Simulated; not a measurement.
# EuF2, r2SCAN +U with spin-orbit coupling: a self-consistent calculation at fixed positions

Program: an electronic-structure code (development build), plane waves with its own PAW datasets. The cell is a known structure type with other elements put in, at an estimated volume. It was generated, and needn't be a real material.

## Input

Lengths are in Å, energies in eV and positions fractional. Keys for the starting density, mixing and convergence are left out.

```yaml
crystal:
  lattice:
    - [0.0, 3.01829086, 3.01829086]
    - [3.01829086, 0.0, 3.01829086]
    - [3.01829086, 3.01829086, 0.0]
  atoms:
    - { symbol: Eu, position: [0.0, 0.0, 0.0] }
    - { symbol: F, position: [0.25, 0.25, 0.25] }
    - { symbol: F, position: [0.75, 0.75, 0.75] }
kpoints:
  mp_grid: { grid: [5, 5, 5], shift: [0.0, 0.0, 0.0] }
magnetization:
  noncollinear: true
  spin_orbit: true
scf:
  occupations: { method: fermi_dirac, width: 0.0115 }
hamiltonian:
  pseudopotentials: { kind: paw_fr }
  xc: r2scan
  hubbard:
    projectors: all-electron-ortho-atomic
    sites: [{ species: Eu, l: f, u_eff: 3.12 }]
basis:
  ecutwfc: 500
```

## Result

- Free energy: -10379.2719 eV per cell, -3459.7573 eV per atom (its zero depends on the PAW datasets)
- Energy extrapolated to zero smearing: -10379.2683 eV per cell
- Valence electrons: 31
- k-points at the start of the run: 63 (the crystal's symmetry wasn't imposed)
- Spin: spinor wavefunctions, with every site's spin moment under 0.01 μB

Electrons near each atom are the smooth valence density's integral over a sphere (radii in Å: Eu 1.40, F 0.96). The spheres may overlap, only waves up to 11 Å⁻¹ are summed, and the values aren't ionic charges.

| Atom | Electrons |
|---|---|
| Eu 1 | 14.65 |
| F 2 | 6.72 |
| F 3 | 6.72 |

Eigenvalues of the Hubbard occupation matrices (spin and orbital together):

- Eu 1 4f: 0.00 0.00 0.00 0.00 0.01 0.01 0.40 0.40 1.00 1.00 1.00 1.00 1.00 1.00

Long-wave Fourier components of the smooth valence density, as its integral over the cell times exp(-iG·r), in electrons:

| h k l | d, Å | Re | Im |
|---|---|---|---|
| 0 0 1 | 3.485 | 10.9 | 0.00 |
| 0 1 0 | 3.485 | 10.9 | 0.00 |
| 1 0 0 | 3.485 | 10.9 | 0.00 |
| 1 1 1 | 3.485 | 10.9 | 0.00 |
| 0 1 1 | 3.018 | -1.33 | 0.00 |
| 1 0 1 | 3.018 | -1.33 | 0.00 |
| 1 1 0 | 3.018 | -1.33 | 0.00 |
| 0 1 -1 | 2.134 | 15.3 | 0.00 |
| 1 0 -1 | 2.134 | 15.3 | 0.00 |
| 1 1 2 | 2.134 | 15.3 | 0.00 |
| 1 2 1 | 2.134 | 15.3 | 0.00 |
| 1 -1 0 | 2.134 | 15.3 | 0.00 |
| 2 1 1 | 2.134 | 15.3 | 0.00 |
| 0 1 2 | 1.820 | 5.13 | 0.00 |

A later search on this cell and these settings reached a state 2827 meV per atom lower, so the state above isn't the ground state.
